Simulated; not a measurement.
# Au6Gd3, r2SCAN: a self-consistent calculation at fixed positions

Program: an electronic-structure code (development build), plane waves with its own PAW datasets. The cell is a crystal's, with a point defect. It was generated, and needn't be a real material.

## Input

Lengths are in Å, energies in eV and positions fractional. Keys for the starting density, mixing and convergence are left out.

```yaml
crystal:
  lattice:
    - [3.898417, 6.547952, 0.020427]
    - [-3.734529, 6.453332, 0.085578]
    - [-0.035552, 0.033398, 4.113352]
  atoms:
    - { symbol: Au, position: [0.751973, 0.24831, 0.509462] }
    - { symbol: Au, position: [0.250485, 0.99915, 0.503011] }
    - { symbol: Au, position: [0.998861, 0.752355, 0.504673] }
    - { symbol: Au, position: [0.99954, 0.990867, 0.979788] }
    - { symbol: Au, position: [0.331759, 0.337256, 0.499942] }
    - { symbol: Gd, position: [0.65795, 0.672926, 0.509874] }
    - { symbol: Au, position: [0.399571, 0.593751, 0.977444] }
    - { symbol: Gd, position: [0.590105, 0.995472, 0.018656] }
    - { symbol: Gd, position: [0.992615, 0.40511, 0.012782] }
kpoints:
  mp_grid: { grid: [3, 3, 5], shift: [0.0, 0.5, 0.0] }
magnetization:
  spin_polarized: false
scf:
  occupations: { method: fermi_dirac, width: 0.0891 }
  lower_state_search: standard
hamiltonian:
  pseudopotentials: { kind: paw }
  xc: r2scan
basis:
  ecutwfc: 500
```

## Result

- Free energy: -106999.4396 eV per cell, -11888.8266 eV per atom (its zero depends on the PAW datasets)
- Energy extrapolated to zero smearing: -106999.3073 eV per cell
- Valence electrons: 168
- k-points at the start of the run: 23
- Spin: not polarised

Electrons near each atom are the smooth valence density's integral over a sphere (radii in Å: Au 1.40, Gd 1.40). The spheres may overlap, only waves up to 11 Å⁻¹ are summed, and the values aren't ionic charges.

| Atom | Electrons |
|---|---|
| Au 1 | 17.85 |
| Au 2 | 17.87 |
| Au 3 | 17.89 |
| Au 4 | 17.96 |
| Au 5 | 17.85 |
| Gd 6 | 16.07 |
| Au 7 | 17.72 |
| Gd 8 | 15.87 |
| Gd 9 | 15.84 |

Long-wave Fourier components of the smooth valence density, as the integral over the cell of the density times exp(-iG·r), in electrons:

| h k l | d, Å | Re | Im |
|---|---|---|---|
| 1 0 0 | 6.654 | 5.93 | -2.47 |
| 0 1 0 | 6.509 | 6.78 | 1.56 |
| 1 1 0 | 6.498 | 9.37 | 1.52 |
| 0 0 1 | 4.112 | -16.4 | 3.68 |
| 1 -1 0 | 3.815 | 10.4 | -0.12 |
| 2 1 0 | 3.809 | 11.5 | 1.99 |
| 1 2 0 | 3.727 | 7.63 | -1.79 |
| 0 1 1 | 3.514 | 1.13 | 2.00 |
| 1 0 -1 | 3.509 | 3.29 | 0.38 |
| 1 1 1 | 3.501 | 6.17 | 4.99 |
| 1 0 1 | 3.488 | 4.72 | 1.14 |
| 1 1 -1 | 3.449 | 5.19 | -6.83 |
| 0 1 -1 | 3.441 | 4.84 | 3.11 |
| 2 0 0 | 3.327 | 8.92 | 4.22 |

This state isn't known to be the ground state. Spin polarisation was switched off, and a magnetic state may lie much lower.
